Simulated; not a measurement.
# Sb6Os2, a composed functional: a self-consistent calculation at fixed positions

Program: an electronic-structure code (development build), plane waves with its own PAW datasets. The cell is a known structure type with other elements put in, at an estimated volume. It was generated, and needn't be a real material.

## Input

Lengths are in Å, energies in eV and positions fractional. Keys for the starting density, mixing and convergence are left out.

```yaml
crystal:
  lattice:
    - [7.184704, 0.0, 0.0]
    - [-3.592352, 6.222137, 0.0]
    - [0.0, 0.0, 4.101374]
  atoms:
    - { symbol: Sb, position: [0.3877, 0.3019, 0.25] }
    - { symbol: Sb, position: [0.0858, 0.3877, 0.75] }
    - { symbol: Sb, position: [0.6981, 0.0858, 0.25] }
    - { symbol: Sb, position: [0.6123, 0.6981, 0.75] }
    - { symbol: Sb, position: [0.9142, 0.6123, 0.25] }
    - { symbol: Sb, position: [0.3019, 0.9142, 0.75] }
    - { symbol: Os, position: [0.3333, 0.6667, 0.25] }
    - { symbol: Os, position: [0.6666, 0.3333, 0.75] }
kpoints:
  mp_grid: { grid: [2, 2, 3], shift: [0, 0, 0] }
magnetization:
  spin_polarized: false
scf:
  occupations: { method: cold, width: 0.2934 }
hamiltonian:
  pseudopotentials: { kind: paw }
  xc: { preset: r2scan0, exx: 0.101 }
basis:
  ecutwfc: 500
```

## Result

The hybrid ran on the mesh above. Its free energy and density were then corrected to a 3×3×5 mesh, by adding the change that an r2SCAN run showed between the two meshes.

- Free energy: -61784.5576 eV per cell, -7723.0697 eV per atom (its zero depends on the PAW datasets)
- Valence electrons: 122
- k-points at the start of the run: 8
- Spin: not polarised

Electrons near each atom are the smooth valence density's integral over a sphere (radii in Å: Sb 1.40, Os 1.40). The spheres may overlap, only waves up to 11 Å⁻¹ are summed, and the values aren't ionic charges.

| Atom | Electrons |
|---|---|
| Sb 1 | 13.13 |
| Sb 2 | 13.13 |
| Sb 3 | 13.13 |
| Sb 4 | 13.13 |
| Sb 5 | 13.13 |
| Sb 6 | 13.13 |
| Os 7 | 14.99 |
| Os 8 | 14.99 |

Long-wave Fourier components of the smooth valence density, as its integral over the cell times exp(-iG·r), in electrons:

| h k l | d, Å | Re | Im |
|---|---|---|---|
| 0 1 0 | 6.222 | -19.6 | 0.00 |
| 1 0 0 | 6.222 | -19.6 | 0.00 |
| 1 -1 0 | 6.222 | -19.6 | 0.00 |
| 1 1 0 | 3.592 | -1.58 | 0.01 |
| 1 -2 0 | 3.592 | -1.58 | 0.01 |
| 2 -1 0 | 3.592 | -1.58 | 0.01 |
| 0 1 1 | 3.424 | 2.06 | 0.00 |
| 0 1 -1 | 3.424 | -2.06 | 0.00 |
| 1 0 1 | 3.424 | -2.05 | -0.01 |
| 1 0 -1 | 3.424 | 2.05 | 0.01 |
| 1 -1 1 | 3.424 | 2.05 | 0.01 |
| 1 -1 -1 | 3.424 | -2.05 | -0.01 |
| 0 2 0 | 3.111 | -12.5 | 0.00 |
| 2 0 0 | 3.111 | -12.5 | -0.01 |

This state isn't known to be the ground state.
